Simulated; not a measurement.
# Os2, a composed functional: a self-consistent calculation at fixed positions

Program: an electronic-structure code (development build), plane waves with its own PAW datasets. The cell is a known structure type with other elements put in, at an estimated volume. It was generated, and needn't be a real material.

## Input

Lengths are in Å, energies in eV and positions fractional. Keys for the starting density, mixing and convergence are left out.

```yaml
crystal:
  lattice:
    - [2.492883, 0.0, 0.0]
    - [-1.246442, 2.158901, 0.0]
    - [0.0, 0.0, 4.023039]
  atoms:
    - { symbol: Os, position: [0.3333, 0.6667, 0.25] }
    - { symbol: Os, position: [0.6666, 0.3333, 0.75] }
kpoints:
  mp_grid: { grid: [6, 6, 3], shift: [0, 0, 0] }
magnetization:
  spin_polarized: false
scf:
  occupations: { method: fermi_dirac, width: 0.0477 }
hamiltonian:
  pseudopotentials: { kind: paw }
  xc: { preset: r2scan0, exx: 0.234 }
basis:
  ecutwfc: 500
```

## Result

The hybrid ran on the mesh above. Its free energy and density were then corrected to a 8×8×5 mesh, by adding the change that an r2SCAN run showed between the two meshes.

- Free energy: -22784.8859 eV per cell, -11392.4429 eV per atom (its zero depends on the PAW datasets)
- Valence electrons: 32
- k-points at the start of the run: 26
- Spin: not polarised

Electrons near each atom are the smooth valence density's integral over a sphere (radii in Å: Os 1.40). The spheres may overlap, only waves up to 11 Å⁻¹ are summed, and the values aren't ionic charges.

| Atom | Electrons |
|---|---|
| Os 1 | 16.50 |
| Os 2 | 16.50 |

Long-wave Fourier components of the smooth valence density, as its integral over the cell times exp(-iG·r), in electrons:

| h k l | d, Å | Re | Im |
|---|---|---|---|
| 0 1 0 | 2.159 | -5.83 | 0.00 |
| 1 -1 0 | 2.159 | -5.84 | 0.00 |
| 1 0 0 | 2.159 | -5.84 | 0.00 |
| 0 0 2 | 2.011 | -10.3 | 0.00 |
| 0 1 1 | 1.902 | 7.96 | 0.00 |
| 0 1 -1 | 1.902 | -7.96 | 0.00 |
| 1 -1 1 | 1.902 | 7.96 | 0.00 |
| 1 -1 -1 | 1.902 | -7.96 | 0.00 |
| 1 0 1 | 1.902 | -7.96 | 0.00 |
| 1 0 -1 | 1.902 | 7.96 | 0.00 |
| 0 1 2 | 1.472 | 2.39 | 0.00 |
| 0 1 -2 | 1.472 | 2.39 | 0.00 |
| 1 0 2 | 1.472 | 2.39 | 0.00 |
| 1 0 -2 | 1.472 | 2.39 | 0.00 |

This state isn't known to be the ground state.
